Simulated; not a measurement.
# P2Ba3La8, a composed functional: a self-consistent calculation at fixed positions

Program: an electronic-structure code (development build), plane waves with its own PAW datasets. The cell is disordered. It was generated, and needn't be a real material.

## Input

Lengths are in Å, energies in eV and positions fractional. Keys for the starting density, mixing and convergence are left out.

```yaml
crystal:
  lattice:
    - [6.326668, -0.677418, -0.130052]
    - [0.484266, 7.370601, 1.485328]
    - [-1.048491, -0.65604, 8.328075]
  atoms:
    - { symbol: P, position: [0.291458, 0.351487, 0.54387] }
    - { symbol: P, position: [0.894655, 0.953662, 0.925724] }
    - { symbol: Ba, position: [0.484522, 0.855154, 0.976349] }
    - { symbol: Ba, position: [0.039672, 0.613205, 0.028656] }
    - { symbol: Ba, position: [0.433149, 0.677143, 0.35347] }
    - { symbol: La, position: [0.551521, 0.259606, 0.318567] }
    - { symbol: La, position: [0.765994, 0.753771, 0.678431] }
    - { symbol: La, position: [0.340054, 0.99053, 0.589916] }
    - { symbol: La, position: [0.691558, 0.281933, 0.956027] }
    - { symbol: La, position: [0.197351, 0.204029, 0.007054] }
    - { symbol: La, position: [0.941582, 0.544622, 0.406327] }
    - { symbol: La, position: [0.907575, 0.177837, 0.649149] }
    - { symbol: La, position: [0.930797, 0.982344, 0.309129] }
kpoints:
  mp_grid: { grid: [3, 3, 2], shift: [0.0, 0.0, 0.0] }
magnetization:
  spin_polarized: false
scf:
  occupations: { method: cold, width: 0.0435 }
  lower_state_search: "off"
hamiltonian:
  pseudopotentials: { kind: paw }
  xc: { exchange: slater, correlation: none }
basis:
  ecutwfc: 420
```

## Result

- Free energy: -65690.9799 eV per cell, -5053.1523 eV per atom (its zero depends on the PAW datasets)
- Energy extrapolated to zero smearing: -65690.9797 eV per cell
- Valence electrons: 128
- k-points at the start of the run: 10
- Spin: not polarised

Electrons near each atom are the smooth valence density's integral over a sphere (radii in Å: P 1.39, Ba 1.40, La 1.40). The spheres may overlap, only waves up to 11 Å⁻¹ are summed, and the values aren't ionic charges.

| Atom | Electrons |
|---|---|
| P 1 | 4.53 |
| P 2 | 4.87 |
| Ba 3 | 7.56 |
| Ba 4 | 7.56 |
| Ba 5 | 7.56 |
| La 6 | 8.44 |
| La 7 | 8.43 |
| La 8 | 8.43 |
| La 9 | 8.39 |
| La 10 | 8.45 |
| La 11 | 8.45 |
| La 12 | 8.48 |
| La 13 | 8.35 |

Long-wave Fourier components of the smooth valence density, as its integral over the cell times exp(-iG·r), in electrons:

| h k l | d, Å | Re | Im |
|---|---|---|---|
| 0 0 1 | 8.295 | -3.15 | -3.15 |
| 0 1 0 | 7.485 | 10.7 | -4.95 |
| 1 0 0 | 6.303 | 5.79 | 8.10 |
| 0 1 1 | 5.875 | 2.38 | 5.91 |
| 1 0 -1 | 5.371 | 5.62 | -3.12 |
| 0 1 -1 | 5.285 | 1.56 | -12.1 |
| 1 -1 0 | 4.893 | -0.94 | -1.08 |
| 1 1 0 | 4.752 | -3.79 | -0.84 |
| 1 0 1 | 4.727 | -3.71 | 2.43 |
| 1 -1 -1 | 4.571 | 0.06 | -1.47 |
| 1 1 -1 | 4.182 | -9.14 | 9.78 |
| 0 0 2 | 4.147 | 15.4 | 6.69 |
| 1 1 1 | 4.067 | 9.08 | -5.25 |
| 1 -1 1 | 3.930 | -7.85 | 2.95 |

This state isn't known to be the ground state.
